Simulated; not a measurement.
# Te8Sb4Ag4O, r2SCAN: a self-consistent calculation at fixed positions

Program: an electronic-structure code (development build), plane waves with its own PAW datasets. The cell is a crystal's, with a point defect. It was generated, and needn't be a real material.

## Input

Lengths are in Å, energies in eV and positions fractional. Keys for the starting density, mixing and convergence are left out.

```yaml
crystal:
  lattice:
    - [8.483907, 0.08868, 0.069316]
    - [0.08868, 8.337401, -0.017933]
    - [0.049014, -0.01268, 6.038154]
  atoms:
    - { symbol: Te, position: [0.987876, 0.991851, 0.995089] }
    - { symbol: Te, position: [0.98871, 0.483757, 0.026186] }
    - { symbol: Te, position: [0.493469, 0.997829, 0.999348] }
    - { symbol: Te, position: [0.510406, 0.515217, 0.018259] }
    - { symbol: Te, position: [0.26889, 0.251219, 0.518009] }
    - { symbol: Te, position: [0.240737, 0.743762, 0.508735] }
    - { symbol: Te, position: [0.741544, 0.253875, 0.51457] }
    - { symbol: Te, position: [0.734512, 0.76256, 0.511075] }
    - { symbol: Sb, position: [0.99504, 0.993812, 0.504297] }
    - { symbol: Sb, position: [0.992441, 0.506552, 0.509097] }
    - { symbol: Sb, position: [0.492481, 0.973606, 0.492211] }
    - { symbol: Sb, position: [0.492792, 0.491854, 0.497143] }
    - { symbol: Ag, position: [0.242229, 0.253072, 0.986607] }
    - { symbol: Ag, position: [0.25829, 0.74815, 0.003672] }
    - { symbol: Ag, position: [0.748802, 0.238691, 0.984086] }
    - { symbol: Ag, position: [0.756473, 0.752434, 0.015271] }
    - { symbol: O, position: [0.511524, 0.748441, 0.76687] }
kpoints:
  mp_grid: { grid: [2, 2, 3], shift: [0.5, 0.5, 0.5] }
magnetization:
  spin_polarized: false
scf:
  occupations: { method: fermi_dirac }
  lower_state_search: "off"
hamiltonian:
  pseudopotentials: { kind: paw }
  xc: r2scan
basis:
  ecutwfc: 500
```

## Result

- Free energy: -112934.7114 eV per cell, -6643.2183 eV per atom (its zero depends on the PAW datasets)
- Energy extrapolated to zero smearing: -112934.5642 eV per cell
- Valence electrons: 270
- k-points at the start of the run: 6
- Spin: not polarised

Electrons near each atom are the smooth valence density's integral over a sphere (radii in Å: Te 1.40, Sb 1.40, Ag 1.40, O 0.95). The spheres may overlap, only waves up to 11 Å⁻¹ are summed, and the values aren't ionic charges.

| Atom | Electrons |
|---|---|
| Te 1 | 14.12 |
| Te 2 | 14.11 |
| Te 3 | 14.07 |
| Te 4 | 14.08 |
| Te 5 | 14.13 |
| Te 6 | 14.14 |
| Te 7 | 14.12 |
| Te 8 | 14.15 |
| Sb 9 | 13.01 |
| Sb 10 | 12.99 |
| Sb 11 | 13.07 |
| Sb 12 | 13.07 |
| Ag 13 | 17.96 |
| Ag 14 | 17.96 |
| Ag 15 | 17.99 |
| Ag 16 | 18.00 |
| O 17 | 5.56 |

Long-wave Fourier components of the smooth valence density, as its integral over the cell times exp(-iG·r), in electrons:

| h k l | d, Å | Re | Im |
|---|---|---|---|
| 1 0 0 | 8.482 | -8.28 | 2.82 |
| 0 1 0 | 8.336 | 1.00 | 9.27 |
| 0 0 1 | 6.037 | 17.5 | 8.04 |
| 1 1 0 | 6.009 | -0.15 | -5.47 |
| 1 -1 0 | 5.883 | 0.36 | 8.97 |
| 1 0 1 | 4.957 | 3.28 | -1.87 |
| 0 1 -1 | 4.900 | 0.76 | -4.17 |
| 1 0 -1 | 4.881 | 1.75 | 6.39 |
| 0 1 1 | 4.879 | 1.79 | 2.40 |
| 1 1 1 | 4.277 | 3.84 | -3.35 |
| 1 -1 1 | 4.245 | -4.77 | 4.42 |
| 1 1 -1 | 4.241 | -4.45 | -6.33 |
| 2 0 0 | 4.241 | -11.2 | 4.94 |
| 1 -1 -1 | 4.183 | 5.20 | 3.61 |

This state isn't known to be the ground state.
